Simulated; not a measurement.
# Al2Ta4O8, a composed functional: a self-consistent calculation at fixed positions

Program: an electronic-structure code (development build), plane waves with its own PAW datasets. The cell is a known structure type with other elements put in, then strained and with its atoms displaced. It was generated, and needn't be a real material.

## Input

Lengths are in Å, energies in eV and positions fractional. Keys for the starting density, mixing and convergence are left out.

```yaml
crystal:
  lattice:
    - [0.009867, 4.25881, 4.27319]
    - [4.290774, -0.016573, 4.299629]
    - [4.27281, 4.267286, 0.001391]
  atoms:
    - { symbol: Al, position: [0.005584, 0.994072, 0.010104] }
    - { symbol: Al, position: [0.255375, 0.231632, 0.259844] }
    - { symbol: Ta, position: [0.637461, 0.612931, 0.625019] }
    - { symbol: Ta, position: [0.127014, 0.619886, 0.621272] }
    - { symbol: Ta, position: [0.621529, 0.61342, 0.139832] }
    - { symbol: Ta, position: [0.629765, 0.111626, 0.633643] }
    - { symbol: O, position: [0.380509, 0.372617, 0.375494] }
    - { symbol: O, position: [0.368822, 0.88829, 0.881012] }
    - { symbol: O, position: [0.378184, 0.381524, 0.86587] }
    - { symbol: O, position: [0.869463, 0.386665, 0.874124] }
    - { symbol: O, position: [0.874341, 0.378536, 0.362854] }
    - { symbol: O, position: [0.893719, 0.868444, 0.8759] }
    - { symbol: O, position: [0.372492, 0.880941, 0.379318] }
    - { symbol: O, position: [0.860827, 0.883649, 0.376487] }
kpoints:
  mp_grid: { grid: [4, 4, 4], shift: [0.5, 0.5, 0.0] }
magnetization:
  spin_polarized: false
scf:
  occupations: { method: fermi_dirac }
  lower_state_search: "off"
hamiltonian:
  pseudopotentials: { kind: paw }
  xc: { exchange: r2scan, correlation: pbesol }
basis:
  ecutwfc: 500
```

## Result

- Free energy: -45481.2526 eV per cell, -3248.6609 eV per atom (its zero depends on the PAW datasets)
- Energy extrapolated to zero smearing: -45481.1609 eV per cell
- Valence electrons: 106
- k-points at the start of the run: 32
- Spin: not polarised

Electrons near each atom are the smooth valence density's integral over a sphere (radii in Å: Al 1.40, Ta 1.40, O 0.95). The spheres may overlap, only waves up to 11 Å⁻¹ are summed, and the values aren't ionic charges.

| Atom | Electrons |
|---|---|
| Al 1 | 3.52 |
| Al 2 | 3.40 |
| Ta 3 | 11.64 |
| Ta 4 | 11.64 |
| Ta 5 | 11.68 |
| Ta 6 | 11.64 |
| O 7 | 5.90 |
| O 8 | 5.89 |
| O 9 | 5.87 |
| O 10 | 5.90 |
| O 11 | 5.90 |
| O 12 | 5.85 |
| O 13 | 5.90 |
| O 14 | 5.91 |

Long-wave Fourier components of the smooth valence density, as its integral over the cell times exp(-iG·r), in electrons:

| h k l | d, Å | Re | Im |
|---|---|---|---|
| 0 1 0 | 4.963 | -12.9 | 11.8 |
| 1 1 1 | 4.938 | -12.3 | -13.0 |
| 0 0 1 | 4.936 | -12.9 | 11.9 |
| 1 0 0 | 4.923 | -12.0 | 12.8 |
| 1 1 0 | 4.286 | 0.18 | -0.07 |
| 0 1 1 | 4.277 | 0.30 | -0.08 |
| 1 0 1 | 4.271 | 0.80 | 0.05 |
| 1 2 1 | 3.037 | 0.97 | 0.18 |
| 0 1 -1 | 3.034 | 1.13 | -0.68 |
| 1 -1 0 | 3.025 | 0.88 | -2.04 |
| 1 1 2 | 3.019 | 0.93 | 0.48 |
| 1 0 -1 | 3.018 | 1.05 | -1.36 |
| 2 1 1 | 3.017 | 1.07 | 1.60 |
| 1 2 0 | 2.592 | 6.29 | 8.92 |

This state isn't known to be the ground state.
